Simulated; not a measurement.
# Mn4Sn4O12, PBE +U: a self-consistent calculation at fixed positions

Program: an electronic-structure code (development build), plane waves with its own PAW datasets. The cell matches entry 1004021 of the Crystallography Open Database, at 1.042 times its volume per atom.

## Input

Lengths are in Å, energies in eV and positions fractional. Keys for the starting density, mixing and convergence are left out.

```yaml
crystal:
  lattice:
    - [9.10412402, 1.73328355, 4.48163234]
    - [3.28399346, 4.80513629, 0.0]
    - [2.5361371, -1.73328355, -4.48163234]
  atoms:
    - { symbol: Mn, position: [0.3617, 0.3617, 0.0] }
    - { symbol: Mn, position: [0.8617, 0.3617, 0.5] }
    - { symbol: Mn, position: [0.1383, 0.6383, 0.5] }
    - { symbol: Mn, position: [0.6383, 0.6383, 0.0] }
    - { symbol: Sn, position: [0.1512, 0.1512, 0.0] }
    - { symbol: Sn, position: [0.6512, 0.1512, 0.5] }
    - { symbol: Sn, position: [0.3488, 0.8488, 0.5] }
    - { symbol: Sn, position: [0.8488, 0.8488, 0.0] }
    - { symbol: O, position: [0.392, 0.96, 0.165] }
    - { symbol: O, position: [0.892, 0.96, 0.665] }
    - { symbol: O, position: [0.0935, 0.557, 0.1335] }
    - { symbol: O, position: [0.5935, 0.557, 0.6335] }
    - { symbol: O, position: [0.2585, 0.227, 0.7015] }
    - { symbol: O, position: [0.7585, 0.227, 0.2015] }
    - { symbol: O, position: [0.108, 0.04, 0.335] }
    - { symbol: O, position: [0.608, 0.04, 0.835] }
    - { symbol: O, position: [0.4065, 0.443, 0.3665] }
    - { symbol: O, position: [0.9065, 0.443, 0.8665] }
    - { symbol: O, position: [0.2415, 0.773, 0.7985] }
    - { symbol: O, position: [0.7415, 0.773, 0.2985] }
kpoints:
  mp_grid: { grid: [3, 4, 4], shift: [0.0, 0.5, 0.5] }
magnetization:
  spin_polarized: true
scf:
  occupations: { method: fermi_dirac }
hamiltonian:
  pseudopotentials: { kind: paw }
  xc: pbe
  hubbard:
    projectors: all-electron-ortho-atomic
    sites: [{ species: Mn, l: d, u_eff: 6.6 }]
basis:
  ecutwfc: 420
```

## Result

- Free energy: -46497.8880 eV per cell, -2324.8944 eV per atom (its zero depends on the PAW datasets)
- Energy extrapolated to zero smearing: -46497.8880 eV per cell
- Valence electrons: 188
- k-points at the start of the run: 24 (the crystal's symmetry wasn't imposed)
- Spin: collinear
- Total spin moment of the cell: about 0.0 μB

Electrons near each atom are the smooth valence density's integral over a sphere (radii in Å: Mn 1.40, Sn 1.40, O 0.95). The spheres may overlap, only waves up to 11 Å⁻¹ are summed, and the values aren't ionic charges. The spin moments are the program's own, from other spheres that don't overlap.

| Atom | Electrons | Spin moment, μB |
|---|---|---|
| Mn 1 | 13.95 | 4.27 |
| Mn 2 | 13.95 | 4.27 |
| Mn 3 | 13.95 | -4.27 |
| Mn 4 | 13.95 | -4.27 |
| Sn 5 | 12.57 | 0.00 |
| Sn 6 | 12.57 | 0.00 |
| Sn 7 | 12.57 | 0.00 |
| Sn 8 | 12.57 | 0.00 |
| O 9 | 5.70 | 0.00 |
| O 10 | 5.70 | 0.00 |
| O 11 | 5.70 | 0.00 |
| O 12 | 5.70 | 0.00 |
| O 13 | 5.70 | 0.00 |
| O 14 | 5.70 | 0.00 |
| O 15 | 5.70 | 0.00 |
| O 16 | 5.70 | 0.00 |
| O 17 | 5.70 | 0.00 |
| O 18 | 5.70 | 0.00 |
| O 19 | 5.70 | 0.00 |
| O 20 | 5.70 | 0.00 |

Long-wave Fourier components of the smooth valence density, as its integral over the cell times exp(-iG·r), in electrons:

| h k l | d, Å | Re | Im |
|---|---|---|---|
| 2 1 0 | 4.902 | -0.60 | 0.00 |
| 0 1 0 | 4.482 | -3.69 | 0.00 |
| 1 0 1 | 4.482 | -3.69 | 0.00 |
| 1 0 -1 | 4.482 | -3.69 | 0.00 |
| 1 1 -1 | 3.963 | -28.6 | 0.00 |
| 2 0 0 | 3.963 | -28.6 | 0.00 |
| 1 1 1 | 3.963 | -28.6 | 0.00 |
| 2 2 0 | 2.897 | -56.0 | 0.00 |
| 3 1 1 | 2.897 | -56.0 | 0.00 |
| 3 1 -1 | 2.897 | -56.0 | 0.00 |
| 1 -1 1 | 2.717 | 44.6 | 0.00 |
| 1 -1 -1 | 2.717 | 44.6 | 0.00 |
| 0 0 2 | 2.717 | 44.6 | 0.00 |
| 3 2 -1 | 2.494 | 11.9 | 0.00 |

This state isn't known to be the ground state.
